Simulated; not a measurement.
# PbO3V, PBE +U with spin-orbit coupling: a self-consistent calculation at fixed positions

Program: an electronic-structure code (development build), plane waves with its own PAW datasets. The cell is a known structure type with other elements put in, at an estimated volume. It was generated, and needn't be a real material.

## Input

Lengths are in Å, energies in eV and positions fractional. Keys for the starting density, mixing and convergence are left out.

```yaml
crystal:
  lattice:
    - [2.908505, 2.911961, 0.0]
    - [2.908505, -2.911961, 0.0]
    - [0.0, 0.0, -4.08277]
  atoms:
    - { symbol: Pb, position: [0.0, 0.0, 0.0] }
    - { symbol: O, position: [0.482, 0.038, 0.5] }
    - { symbol: O, position: [0.962, 0.518, 0.5] }
    - { symbol: O, position: [0.48, 0.52, 0.0] }
    - { symbol: V, position: [0.469, 0.531, 0.5], spin: 2, spin_axis: [-0.66093, -0.51248, 0.54821] }
kpoints:
  mp_grid: { grid: [5, 5, 5], shift: [0.5, 0.5, 0.5] }
magnetization:
  noncollinear: true
  spin_orbit: true
scf:
  occupations: { method: fermi_dirac }
hamiltonian:
  pseudopotentials: { kind: paw_fr }
  xc: pbe
  hubbard:
    projectors: all-electron-ortho-atomic
    sites: [{ species: V, l: d, u_eff: 4.77 }]
basis:
  ecutwfc: 420
```

## Result

- Free energy: -16556.5485 eV per cell, -3311.3097 eV per atom (its zero depends on the PAW datasets)
- Energy extrapolated to zero smearing: -16556.5441 eV per cell
- Valence electrons: 45
- k-points at the start of the run: 125
- Spin: spinor wavefunctions
- Total spin moment of the cell: about (0.0, -0.8, 0.6) μB

Electrons near each atom are the smooth valence density's integral over a sphere (radii in Å: Pb 1.40, O 0.95, V 1.40). The spheres may overlap, only waves up to 11 Å⁻¹ are summed, and the values aren't ionic charges. The spin moments are the program's own, under a smooth weight round each atom that overlaps its neighbours', so an atom can show some of a neighbour's spin and they needn't add up to the total.

| Atom | Electrons | Spin moment (x, y, z), μB |
|---|---|---|
| Pb 1 | 11.72 | 0.00, 0.00, 0.00 |
| O 2 | 5.59 | 0.00, -0.01, 0.00 |
| O 3 | 5.59 | 0.00, -0.01, 0.00 |
| O 4 | 5.60 | 0.00, 0.00, 0.00 |
| V 5 | 12.30 | -0.01, -0.85, 0.65 |

Eigenvalues of the Hubbard occupation matrices (spin and orbital together):

- V 5 3d: 0.10 0.13 0.14 0.24 0.25 0.26 0.27 0.33 0.34 0.99

Long-wave Fourier components of the smooth valence density, as the integral over the cell of the density times exp(-iG·r), in electrons:

| h k l | d, Å | Re | Im |
|---|---|---|---|
| 0 1 0 | 4.116 | -5.21 | 1.87 |
| 1 0 0 | 4.116 | -5.21 | -1.87 |
| 0 0 1 | 4.083 | -5.33 | 0.00 |
| 1 -1 0 | 2.912 | 10.5 | 1.04 |
| 1 1 0 | 2.909 | 10.8 | 0.00 |
| 0 1 1 | 2.898 | 10.7 | -0.44 |
| 0 1 -1 | 2.898 | 10.6 | -0.42 |
| 1 0 1 | 2.898 | 10.6 | 0.42 |
| 1 0 -1 | 2.898 | 10.7 | 0.44 |
| 1 -1 1 | 2.371 | 9.98 | 0.96 |
| 1 -1 -1 | 2.371 | 9.90 | 0.92 |
| 1 1 1 | 2.369 | 9.91 | 0.00 |
| 1 1 -1 | 2.369 | 9.91 | 0.00 |
| 0 2 0 | 2.058 | 18.7 | -5.12 |

This state isn't known to be the ground state.
